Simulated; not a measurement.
# MgRh6Sb4, r2SCAN: a self-consistent calculation at fixed positions

Program: an electronic-structure code (development build), plane waves with its own PAW datasets. The cell is a known structure type with other elements put in, then strained and with its atoms displaced. It was generated, and needn't be a real material.

## Input

Lengths are in Å, energies in eV and positions fractional. Keys for the starting density, mixing and convergence are left out.

```yaml
crystal:
  lattice:
    - [3.816602, 6.630427, -0.006876]
    - [-3.823095, 6.634176, -0.005013]
    - [-0.000925, -0.00341, 3.801997]
  atoms:
    - { symbol: Mg, position: [0.00047, 0.00681, 0.003096] }
    - { symbol: Rh, position: [0.549316, 0.920564, 0.011304] }
    - { symbol: Rh, position: [0.934414, 0.54224, 0.007938] }
    - { symbol: Rh, position: [0.524353, 0.523211, 0.05654] }
    - { symbol: Rh, position: [0.204316, 0.599834, 0.477407] }
    - { symbol: Rh, position: [0.641194, 0.181394, 0.536006] }
    - { symbol: Rh, position: [0.175271, 0.206465, 0.48304] }
    - { symbol: Sb, position: [0.348678, 0.34335, 0.01784] }
    - { symbol: Sb, position: [0.792559, 0.366911, 0.5004] }
    - { symbol: Sb, position: [0.395638, 0.804979, 0.506597] }
    - { symbol: Sb, position: [0.841527, 0.787621, 0.490947] }
kpoints:
  mp_grid: { grid: [3, 3, 5], shift: [0.5, 0.0, 0.5] }
magnetization:
  spin_polarized: false
scf:
  occupations: { method: fermi_dirac }
  lower_state_search: "off"
hamiltonian:
  pseudopotentials: { kind: paw }
  xc: r2scan
basis:
  ecutwfc: 500
```

## Result

- Free energy: -66417.4600 eV per cell, -6037.9509 eV per atom (its zero depends on the PAW datasets)
- Energy extrapolated to zero smearing: -66417.3857 eV per cell
- Valence electrons: 172
- k-points at the start of the run: 23
- Spin: not polarised

Electrons near each atom are the smooth valence density's integral over a sphere (radii in Å: Mg 1.40, Rh 1.40, Sb 1.40). The spheres may overlap, only waves up to 11 Å⁻¹ are summed, and the values aren't ionic charges.

| Atom | Electrons |
|---|---|
| Mg 1 | 8.75 |
| Rh 2 | 16.36 |
| Rh 3 | 16.45 |
| Rh 4 | 16.71 |
| Rh 5 | 16.62 |
| Rh 6 | 16.63 |
| Rh 7 | 16.29 |
| Sb 8 | 13.56 |
| Sb 9 | 13.64 |
| Sb 10 | 13.38 |
| Sb 11 | 13.55 |

Long-wave Fourier components of the smooth valence density, as its integral over the cell times exp(-iG·r), in electrons:

| h k l | d, Å | Re | Im |
|---|---|---|---|
| 1 1 0 | 6.632 | -8.67 | 6.02 |
| 0 1 0 | 6.623 | -17.9 | -2.07 |
| 1 0 0 | 6.617 | -12.5 | 1.64 |
| 1 2 0 | 3.829 | -8.28 | -12.0 |
| 2 1 0 | 3.825 | -12.3 | 2.37 |
| 1 -1 0 | 3.820 | -5.98 | 5.64 |
| 0 0 1 | 3.802 | -13.6 | -7.77 |
| 2 2 0 | 3.316 | 4.21 | -1.53 |
| 0 2 0 | 3.312 | 0.22 | 2.66 |
| 2 0 0 | 3.309 | 3.91 | 3.01 |
| 1 1 -1 | 3.301 | -9.13 | -1.24 |
| 1 0 -1 | 3.299 | -7.10 | 1.74 |
| 0 1 -1 | 3.298 | -9.94 | -0.98 |
| 0 1 1 | 3.297 | -4.81 | 11.8 |

This state isn't known to be the ground state.
